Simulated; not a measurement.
# Ga4Y2, r2SCAN: a self-consistent calculation at fixed positions

Program: an electronic-structure code (development build), plane waves with its own PAW datasets. The cell is a known structure type with other elements put in, then strained and with its atoms displaced. It was generated, and needn't be a real material.

## Input

Lengths are in Å, energies in eV and positions fractional. Keys for the starting density, mixing and convergence are left out.

```yaml
crystal:
  lattice:
    - [0.003547, 4.316619, 0.00059]
    - [7.023243, -2.152549, -0.007083]
    - [0.004327, -0.00061, -4.478383]
  atoms:
    - { symbol: Ga, position: [0.222554, 0.414505, 0.480903] }
    - { symbol: Ga, position: [0.78345, 0.622597, 0.461931] }
    - { symbol: "Y", position: [0.343288, 0.724619, 0.004941] }
    - { symbol: "Y", position: [0.615537, 0.266111, 0.995412] }
    - { symbol: Ga, position: [0.469602, 0.992641, 0.487834] }
    - { symbol: Ga, position: [0.007793, 0.004913, 0.000523] }
kpoints:
  mp_grid: { grid: [4, 3, 4], shift: [0.5, 0.5, 0.5] }
magnetization:
  spin_polarized: false
scf:
  occupations: { method: fermi_dirac, width: 0.0159 }
  lower_state_search: "off"
hamiltonian:
  pseudopotentials: { kind: paw }
  xc: r2scan
basis:
  ecutwfc: 500
```

## Result

- Free energy: -22883.1435 eV per cell, -3813.8572 eV per atom (its zero depends on the PAW datasets)
- Energy extrapolated to zero smearing: -22883.1414 eV per cell
- Valence electrons: 74
- k-points at the start of the run: 24
- Spin: not polarised

Electrons near each atom are the smooth valence density's integral over a sphere (radii in Å: Ga 1.40, Y 1.40). The spheres may overlap, only waves up to 11 Å⁻¹ are summed, and the values aren't ionic charges.

| Atom | Electrons |
|---|---|
| Ga 1 | 11.98 |
| Ga 2 | 11.97 |
| Y 3 | 8.88 |
| Y 4 | 8.86 |
| Ga 5 | 11.93 |
| Ga 6 | 11.99 |

Long-wave Fourier components of the smooth valence density, as the integral over the cell of the density times exp(-iG·r), in electrons:

| h k l | d, Å | Re | Im |
|---|---|---|---|
| 0 1 0 | 7.025 | 2.65 | 2.34 |
| 0 0 1 | 4.478 | -6.21 | -4.76 |
| 1 0 0 | 4.128 | -5.06 | -3.83 |
| 1 -1 0 | 4.124 | 0.12 | -1.71 |
| 0 1 1 | 3.780 | 15.6 | -0.55 |
| 0 1 -1 | 3.773 | 12.7 | -4.53 |
| 0 2 0 | 3.513 | 12.7 | -1.62 |
| 1 1 0 | 3.177 | -4.66 | 0.39 |
| 1 -2 0 | 3.171 | -7.42 | -3.74 |
| 1 0 1 | 3.036 | 8.49 | 0.63 |
| 1 -1 -1 | 3.035 | 3.94 | 0.33 |
| 1 0 -1 | 3.035 | 7.15 | 0.61 |
| 1 -1 1 | 3.033 | 2.59 | -1.34 |
| 0 2 1 | 2.766 | -14.5 | -2.24 |

This state isn't known to be the ground state.
